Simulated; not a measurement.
# CdMgC2O6, a composed functional: a self-consistent calculation at fixed positions

Program: an electronic-structure code (development build), plane waves with its own PAW datasets. The cell matches entry 9000106 of the Crystallography Open Database, at 1.026 times its volume per atom.

## Input

Lengths are in Å, energies in eV and positions fractional. Keys for the starting density, mixing and convergence are left out.

```yaml
crystal:
  lattice:
    - [2.408745, 4.172065, 0.0]
    - [-2.408745, 4.172065, 0.0]
    - [0.0, -2.781376, 5.25786]
  atoms:
    - { symbol: Cd, position: [0.0, 0.0, 0.0] }
    - { symbol: Mg, position: [0.5, 0.5, 0.5] }
    - { symbol: C, position: [0.2435, 0.2435, 0.7305] }
    - { symbol: C, position: [0.7565, 0.7565, 0.2695] }
    - { symbol: O, position: [0.7618, 0.7662, 0.8367] }
    - { symbol: O, position: [0.3087, 0.7618, 0.8367] }
    - { symbol: O, position: [0.7662, 0.3087, 0.8367] }
    - { symbol: O, position: [0.2382, 0.2338, 0.1633] }
    - { symbol: O, position: [0.6913, 0.2382, 0.1633] }
    - { symbol: O, position: [0.2338, 0.6913, 0.1633] }
kpoints:
  mp_grid: { grid: [5, 5, 4], shift: [0.0, 0.0, 0.5] }
magnetization:
  spin_polarized: false
scf:
  occupations: { method: fermi_dirac, width: 0.1064 }
  lower_state_search: "off"
hamiltonian:
  pseudopotentials: { kind: paw }
  xc: { exchange: { pbe: 0.29, rpw86: 0.71 }, correlation: vwn5 }
basis:
  ecutwfc: 420
```

## Result

- Free energy: -14243.1308 eV per cell, -1424.3131 eV per atom (its zero depends on the PAW datasets)
- Energy extrapolated to zero smearing: -14243.0299 eV per cell
- Valence electrons: 74
- k-points at the start of the run: 50
- Spin: not polarised

Electrons near each atom are the smooth valence density's integral over a sphere (radii in Å: Cd 1.40, Mg 1.40, C 1.06, O 0.95). The spheres may overlap, only waves up to 11 Å⁻¹ are summed, and the values aren't ionic charges.

| Atom | Electrons |
|---|---|
| Cd 1 | 22.45 |
| Mg 2 | 9.09 |
| C 3 | 2.85 |
| C 4 | 2.85 |
| O 5 | 5.69 |
| O 6 | 5.69 |
| O 7 | 5.69 |
| O 8 | 5.69 |
| O 9 | 5.69 |
| O 10 | 5.69 |

Long-wave Fourier components of the smooth valence density, as its integral over the cell times exp(-iG·r), in electrons:

| h k l | d, Å | Re | Im |
|---|---|---|---|
| 0 0 1 | 5.258 | 24.8 | 0.00 |
| 0 1 0 | 4.033 | 5.92 | 0.00 |
| 1 0 0 | 4.033 | 5.92 | 0.00 |
| 1 1 -1 | 4.033 | 5.92 | 0.00 |
| 0 1 -1 | 3.688 | 25.4 | 0.00 |
| 1 0 -1 | 3.688 | 25.4 | 0.00 |
| 1 1 0 | 3.688 | 25.4 | 0.00 |
| 0 1 1 | 2.866 | 14.8 | 0.00 |
| 1 0 1 | 2.866 | 14.8 | 0.00 |
| 1 1 -2 | 2.866 | 14.8 | 0.00 |
| 0 0 2 | 2.629 | 3.89 | 0.00 |
| 0 1 -2 | 2.516 | 13.6 | 0.00 |
| 1 0 -2 | 2.516 | 13.6 | 0.00 |
| 1 1 1 | 2.516 | 13.6 | 0.00 |

This state isn't known to be the ground state.
